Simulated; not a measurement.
# Cr2O2Br2, HSE06: a self-consistent calculation at fixed positions

Program: an electronic-structure code (development build), plane waves with its own PAW datasets. The cell is strained, with displaced atoms. It was generated, and needn't be a real material.

## Input

Lengths are in Å, energies in eV and positions fractional. Keys for the starting density, mixing and convergence are left out.

```yaml
crystal:
  lattice:
    - [3.847746, 0.057947, -0.073888]
    - [0.048482, 3.296438, 0.043776]
    - [-0.159903, 0.113233, 8.714545]
  atoms:
    - { symbol: Cr, position: [0.263226, 0.273579, 0.10199], spin: 3.0 }
    - { symbol: Cr, position: [0.77633, 0.764221, 0.880183], spin: 3.0 }
    - { symbol: O, position: [0.242339, 0.787816, 0.971444], spin: 0.0 }
    - { symbol: O, position: [0.771672, 0.250971, 0.046478], spin: 0.0 }
    - { symbol: Br, position: [0.217242, 0.714587, 0.318822], spin: 0.0 }
    - { symbol: Br, position: [0.76216, 0.267562, 0.677077], spin: 0.0 }
kpoints:
  mp_grid: { grid: [5, 6, 2], shift: [0, 0, 0] }
magnetization:
  spin_polarized: true
scf:
  occupations: { method: fermi_dirac, width: 0.1367 }
hamiltonian:
  pseudopotentials: { kind: paw }
  xc: hse06
basis:
  ecutwfc: 420
```

## Result

- Free energy: -13462.2116 eV per cell, -2243.7019 eV per atom (its zero depends on the PAW datasets)
- Energy extrapolated to zero smearing: -13462.2115 eV per cell
- Valence electrons: 54
- k-points at the start of the run: 32
- Spin: collinear
- Total spin moment of the cell: about 6.0 μB

Electrons near each atom are the smooth valence density's integral over a sphere (radii in Å: Cr 1.40, O 0.95, Br 1.40). The spheres may overlap, only waves up to 11 Å⁻¹ are summed, and the values aren't ionic charges. The spin moments are the program's own, from other spheres that don't overlap.

| Atom | Electrons | Spin moment, μB |
|---|---|---|
| Cr 1 | 13.68 | 2.45 |
| Cr 2 | 13.36 | 2.50 |
| O 3 | 5.77 | -0.02 |
| O 4 | 5.73 | -0.04 |
| Br 5 | 6.17 | -0.03 |
| Br 6 | 6.20 | -0.02 |

Long-wave Fourier components of the smooth valence density, as its integral over the cell times exp(-iG·r), in electrons:

| h k l | d, Å | Re | Im |
|---|---|---|---|
| 0 0 1 | 8.707 | 25.9 | 0.33 |
| 0 0 2 | 4.354 | 7.38 | -0.72 |
| 1 0 0 | 3.844 | 2.97 | -0.08 |
| 1 0 -1 | 3.567 | 18.3 | -2.12 |
| 1 0 1 | 3.468 | -15.9 | 0.04 |
| 0 1 0 | 3.294 | -0.61 | -0.13 |
| 0 1 1 | 3.109 | -7.68 | 1.40 |
| 0 1 -1 | 3.054 | 9.60 | -2.47 |
| 1 0 -2 | 2.938 | 9.65 | -4.65 |
| 0 0 3 | 2.902 | 2.99 | -2.45 |
| 1 0 2 | 2.829 | -9.51 | -0.26 |
| 0 1 2 | 2.662 | -22.6 | 0.57 |
| 0 1 -2 | 2.594 | 24.0 | -3.68 |
| 1 1 0 | 2.540 | -4.43 | 3.13 |

This state isn't known to be the ground state. A hybrid can settle in a wrong state on a partly filled d or f shell, so these values are doubtful.
